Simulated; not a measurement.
# Ga8C3N4, a composed functional: a self-consistent calculation at fixed positions

Program: an electronic-structure code (development build), plane waves with its own PAW datasets. The cell is a known structure type with other elements put in, at an estimated volume. It was generated, and needn't be a real material.

## Input

Lengths are in Å, energies in eV and positions fractional. Keys for the starting density, mixing and convergence are left out.

```yaml
crystal:
  lattice:
    - [3.38318, 0.0, 0.0]
    - [-1.69159, 2.929922, 0.0]
    - [0.0, -1.953278, 19.344496]
  atoms:
    - { symbol: Ga, position: [0.6852, 0.3704, 0.0556] }
    - { symbol: Ga, position: [0.2268, 0.4536, 0.6804] }
    - { symbol: C, position: [0.1898, 0.3796, 0.5694] }
    - { symbol: Ga, position: [0.9365, 0.873, 0.8095] }
    - { symbol: Ga, position: [0.0633, 0.1266, 0.1899] }
    - { symbol: "N", position: [0.7212, 0.4424, 0.1636] }
    - { symbol: Ga, position: [0.8522, 0.7044, 0.5566] }
    - { symbol: C, position: [0.8112, 0.6224, 0.4336] }
    - { symbol: Ga, position: [0.315, 0.63, 0.945] }
    - { symbol: "N", position: [0.2788, 0.5576, 0.8364] }
    - { symbol: Ga, position: [0.1494, 0.2988, 0.4482] }
    - { symbol: "N", position: [0.0993, 0.1986, 0.2979] }
    - { symbol: C, position: [0.0, 0.0, 0.0] }
    - { symbol: "N", position: [0.9005, 0.801, 0.7015] }
    - { symbol: Ga, position: [0.7752, 0.5504, 0.3256] }
kpoints:
  mp_grid: { grid: [6, 6, 1], shift: [0.0, 0.5, 0.0] }
magnetization:
  spin_polarized: false
scf:
  occupations: { method: fermi_dirac }
  lower_state_search: "off"
hamiltonian:
  pseudopotentials: { kind: paw }
  xc: { exchange: r2scan, correlation: pbe }
basis:
  ecutwfc: 500
```

## Result

- Free energy: -32612.5213 eV per cell, -2174.1681 eV per atom (its zero depends on the PAW datasets)
- Energy extrapolated to zero smearing: -32612.4894 eV per cell
- Valence electrons: 136
- k-points at the start of the run: 12
- Spin: not polarised

Electrons near each atom are the smooth valence density's integral over a sphere (radii in Å: Ga 1.40, C 1.06, N 1.02). The spheres may overlap, only waves up to 11 Å⁻¹ are summed, and the values aren't ionic charges.

| Atom | Electrons |
|---|---|
| Ga 1 | 12.07 |
| Ga 2 | 12.48 |
| C 3 | 3.99 |
| Ga 4 | 12.39 |
| Ga 5 | 12.39 |
| N 6 | 4.89 |
| Ga 7 | 12.64 |
| C 8 | 3.99 |
| Ga 9 | 12.08 |
| N 10 | 4.90 |
| Ga 11 | 12.64 |
| N 12 | 4.91 |
| C 13 | 3.75 |
| N 14 | 4.95 |
| Ga 15 | 12.42 |

Long-wave Fourier components of the smooth valence density, as its integral over the cell times exp(-iG·r), in electrons:

| h k l | d, Å | Re | Im |
|---|---|---|---|
| 0 0 1 | 19.345 | -3.11 | 0.60 |
| 0 0 2 | 9.672 | 1.48 | -0.27 |
| 0 0 3 | 6.448 | 0.98 | -0.80 |
| 0 0 4 | 4.836 | 5.06 | 0.16 |
| 0 0 5 | 3.869 | 4.95 | 1.22 |
| 0 0 6 | 3.224 | 18.3 | -0.62 |
| 0 1 -1 | 2.926 | 31.2 | 0.06 |
| 1 0 0 | 2.926 | 31.2 | -0.06 |
| 1 -1 0 | 2.926 | 31.2 | 0.06 |
| 0 1 0 | 2.915 | -27.3 | 0.33 |
| 1 0 -1 | 2.915 | -27.3 | -0.33 |
| 1 -1 1 | 2.915 | -27.3 | 0.33 |
| 0 1 -2 | 2.872 | 0.58 | 0.07 |
| 1 0 1 | 2.872 | 0.59 | -0.07 |

This state isn't known to be the ground state.
